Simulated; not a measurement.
# Hg8Se8Cu8Cl8, LDA: a self-consistent calculation at fixed positions

Program: an electronic-structure code (development build), plane waves with its own PAW datasets. The cell is a slab in vacuum. It was generated, and needn't be a real material.

## Input

Lengths are in Å, energies in eV and positions fractional. Keys for the starting density, mixing and convergence are left out.

```yaml
crystal:
  lattice:
    - [4.265455, 0.0, 0.0]
    - [-0.421222, -12.998946, 0.0]
    - [0.0, 0.0, 30.45601796]
  atoms:
    - { symbol: Hg, position: [0.076037, 0.30447, 0.48110115] }
    - { symbol: Hg, position: [0.165499, 0.34685, 0.71588482] }
    - { symbol: Hg, position: [0.023025, 0.75484, 0.42824061] }
    - { symbol: Hg, position: [0.154354, 0.790791, 0.66122832] }
    - { symbol: Hg, position: [0.014058, 0.256233, 0.37165842] }
    - { symbol: Hg, position: [0.110504, 0.269575, 0.59780872] }
    - { symbol: Hg, position: [0.053349, 0.758026, 0.32245579] }
    - { symbol: Hg, position: [0.021316, 0.827037, 0.54970017] }
    - { symbol: Se, position: [0.02587, 0.107288, 0.30209205] }
    - { symbol: Se, position: [0.088797, 0.160578, 0.53180354] }
    - { symbol: Se, position: [0.000621, 0.915653, 0.38463059] }
    - { symbol: Se, position: [0.086914, 0.919663, 0.61470352] }
    - { symbol: Se, position: [0.058781, 0.393133, 0.42909173] }
    - { symbol: Se, position: [0.125835, 0.455728, 0.64900828] }
    - { symbol: Se, position: [0.055731, 0.671185, 0.50242099] }
    - { symbol: Se, position: [0.018781, 0.588263, 0.27909098] }
    - { symbol: Cu, position: [0.52505, 0.057175, 0.28121764] }
    - { symbol: Cu, position: [0.572985, 0.069195, 0.51470777] }
    - { symbol: Cu, position: [0.529832, 0.968513, 0.39963869] }
    - { symbol: Cu, position: [0.657738, 0.014804, 0.63351051] }
    - { symbol: Cu, position: [0.554391, 0.470557, 0.40226927] }
    - { symbol: Cu, position: [0.627343, 0.500554, 0.63068721] }
    - { symbol: Cu, position: [0.453648, 0.550859, 0.2896058] }
    - { symbol: Cu, position: [0.547476, 0.578369, 0.51929479] }
    - { symbol: Cl, position: [0.522115, 0.383686, 0.3042637] }
    - { symbol: Cl, position: [0.668231, 0.414583, 0.53592113] }
    - { symbol: Cl, position: [0.549633, 0.625495, 0.38238095] }
    - { symbol: Cl, position: [0.543945, 0.683895, 0.60932913] }
    - { symbol: Cl, position: [0.517774, 0.152186, 0.42177665] }
    - { symbol: Cl, position: [0.560574, 0.189304, 0.65264744] }
    - { symbol: Cl, position: [0.597439, 0.903548, 0.48649729] }
    - { symbol: Cl, position: [0.623123, 0.929723, 0.72090902] }
kpoints:
  mp_grid: { grid: [4, 2, 1], shift: [0.0, 0.5, 0.0] }
magnetization:
  spin_polarized: false
scf:
  occupations: { method: fermi_dirac }
  lower_state_search: "off"
hamiltonian:
  pseudopotentials: { kind: paw }
  xc: lda
efield:
  axis: 3
  dipole_correction: true
basis:
  ecutwfc: 420
```

## Result

- Free energy: -212039.5624 eV per cell, -6626.2363 eV per atom (its zero depends on the PAW datasets)
- Energy extrapolated to zero smearing: -212039.3773 eV per cell
- Valence electrons: 496
- k-points at the start of the run: 4
- Spin: not polarised

Electrons near each atom are the smooth valence density's integral over a sphere (radii in Å: Hg 1.40, Se 1.40, Cu 1.40, Cl 1.28). The spheres may overlap, only waves up to 11 Å⁻¹ are summed, and the values aren't ionic charges.

| Atom | Electrons |
|---|---|
| Hg 1 | 19.24 |
| Hg 2 | 18.50 |
| Hg 3 | 18.62 |
| Hg 4 | 18.61 |
| Hg 5 | 18.45 |
| Hg 6 | 18.50 |
| Hg 7 | 18.49 |
| Hg 8 | 18.67 |
| Se 9 | 14.94 |
| Se 10 | 15.18 |
| Se 11 | 15.15 |
| Se 12 | 15.45 |
| Se 13 | 16.13 |
| Se 14 | 15.13 |
| Se 15 | 15.10 |
| Se 16 | 15.40 |
| Cu 17 | 18.35 |
| Cu 18 | 18.34 |
| Cu 19 | 18.57 |
| Cu 20 | 18.30 |
| Cu 21 | 18.56 |
| Cu 22 | 18.51 |
| Cu 23 | 19.04 |
| Cu 24 | 18.37 |
| Cl 25 | 6.13 |
| Cl 26 | 6.17 |
| Cl 27 | 6.24 |
| Cl 28 | 6.13 |
| Cl 29 | 6.13 |
| Cl 30 | 6.12 |
| Cl 31 | 6.15 |
| Cl 32 | 6.01 |

Long-wave Fourier components of the smooth valence density, as the integral over the cell of the density times exp(-iG·r), in electrons:

| h k l | d, Å | Re | Im |
|---|---|---|---|
| 0 0 1 | 30.456 | -337 | -34.4 |
| 0 0 2 | 15.228 | 42.5 | 11.0 |
| 0 1 0 | 12.999 | -5.56 | -0.96 |
| 0 1 1 | 11.956 | 10.8 | 1.23 |
| 0 1 -1 | 11.956 | -13.1 | -2.12 |
| 0 0 3 | 10.152 | 94.4 | 31.2 |
| 0 1 2 | 9.887 | 5.26 | -3.31 |
| 0 1 -2 | 9.887 | 11.5 | 2.97 |
| 0 1 3 | 8.001 | -11.8 | 14.7 |
| 0 1 -3 | 8.001 | 12.7 | -2.01 |
| 0 0 4 | 7.614 | -34.6 | -17.7 |
| 0 1 4 | 6.570 | -8.02 | -26.7 |
| 0 1 -4 | 6.570 | -25.8 | 9.19 |
| 0 2 0 | 6.500 | 25.9 | 14.9 |

This state isn't known to be the ground state.
